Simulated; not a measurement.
# Ru2Br6, PBEsol with spin-orbit coupling: a self-consistent calculation at fixed positions

Program: an electronic-structure code (development build), plane waves with its own PAW datasets. The cell matches entry 4000457 of the Crystallography Open Database, at 0.975 times its volume per atom.

## Input

Lengths are in Å, energies in eV and positions fractional. Keys for the starting density, mixing and convergence are left out.

```yaml
crystal:
  lattice:
    - [6.43347678, 0.0, 0.0]
    - [-3.21673839, 5.57155452, 0.0]
    - [0.0, 0.0, 5.81021048]
  atoms:
    - { symbol: Ru, position: [0.0, 0.0, 0.0], spin: 2, spin_axis: [0.0, 0.0, 1.0] }
    - { symbol: Ru, position: [0.0, 0.0, 0.5], spin: 2, spin_axis: [0.0, 0.0, 1.0] }
    - { symbol: Br, position: [0.3107, 0.3107, 0.25] }
    - { symbol: Br, position: [0.0, 0.3107, 0.75] }
    - { symbol: Br, position: [0.6893, 0.0, 0.25] }
    - { symbol: Br, position: [0.6893, 0.6893, 0.75] }
    - { symbol: Br, position: [0.0, 0.6893, 0.25] }
    - { symbol: Br, position: [0.3107, 0.0, 0.75] }
kpoints:
  mp_grid: { grid: [3, 3, 3], shift: [0.0, 0.0, 0.5] }
magnetization:
  noncollinear: true
  spin_orbit: true
scf:
  occupations: { method: gaussian, width: 0.1066 }
hamiltonian:
  pseudopotentials: { kind: paw_fr }
  xc: pbesol
basis:
  ecutwfc: 420
```

## Result

- Free energy: -28059.5763 eV per cell, -3507.4470 eV per atom (its zero depends on the PAW datasets)
- Energy extrapolated to zero smearing: -28059.5589 eV per cell
- Valence electrons: 74
- k-points at the start of the run: 6
- Spin: spinor wavefunctions, with every site's spin moment under 0.01 μB

Electrons near each atom are the smooth valence density's integral over a sphere (radii in Å: Ru 1.40, Br 1.40). The spheres may overlap, only waves up to 11 Å⁻¹ are summed, and the values aren't ionic charges.

| Atom | Electrons |
|---|---|
| Ru 1 | 15.29 |
| Ru 2 | 15.29 |
| Br 3 | 6.13 |
| Br 4 | 6.13 |
| Br 5 | 6.13 |
| Br 6 | 6.13 |
| Br 7 | 6.13 |
| Br 8 | 6.13 |

Long-wave Fourier components of the smooth valence density, as its integral over the cell times exp(-iG·r), in electrons:

| h k l | d, Å | Re | Im |
|---|---|---|---|
| 0 1 0 | 5.572 | 29.8 | 0.00 |
| 1 0 0 | 5.572 | 29.8 | 0.00 |
| 1 -1 0 | 5.572 | 29.8 | 0.00 |
| 1 1 0 | 3.217 | 11.1 | 0.00 |
| 1 -2 0 | 3.217 | 11.1 | 0.00 |
| 2 -1 0 | 3.217 | 11.1 | 0.00 |
| 0 0 2 | 2.905 | 2.60 | 0.00 |
| 1 1 1 | 2.814 | 12.5 | 0.00 |
| 1 1 -1 | 2.814 | -12.5 | 0.00 |
| 1 -2 1 | 2.814 | 12.5 | 0.00 |
| 1 -2 -1 | 2.814 | -12.5 | 0.00 |
| 2 -1 1 | 2.814 | -12.5 | 0.00 |
| 2 -1 -1 | 2.814 | 12.5 | 0.00 |
| 0 2 0 | 2.786 | 15.3 | 0.00 |

This state isn't known to be the ground state.
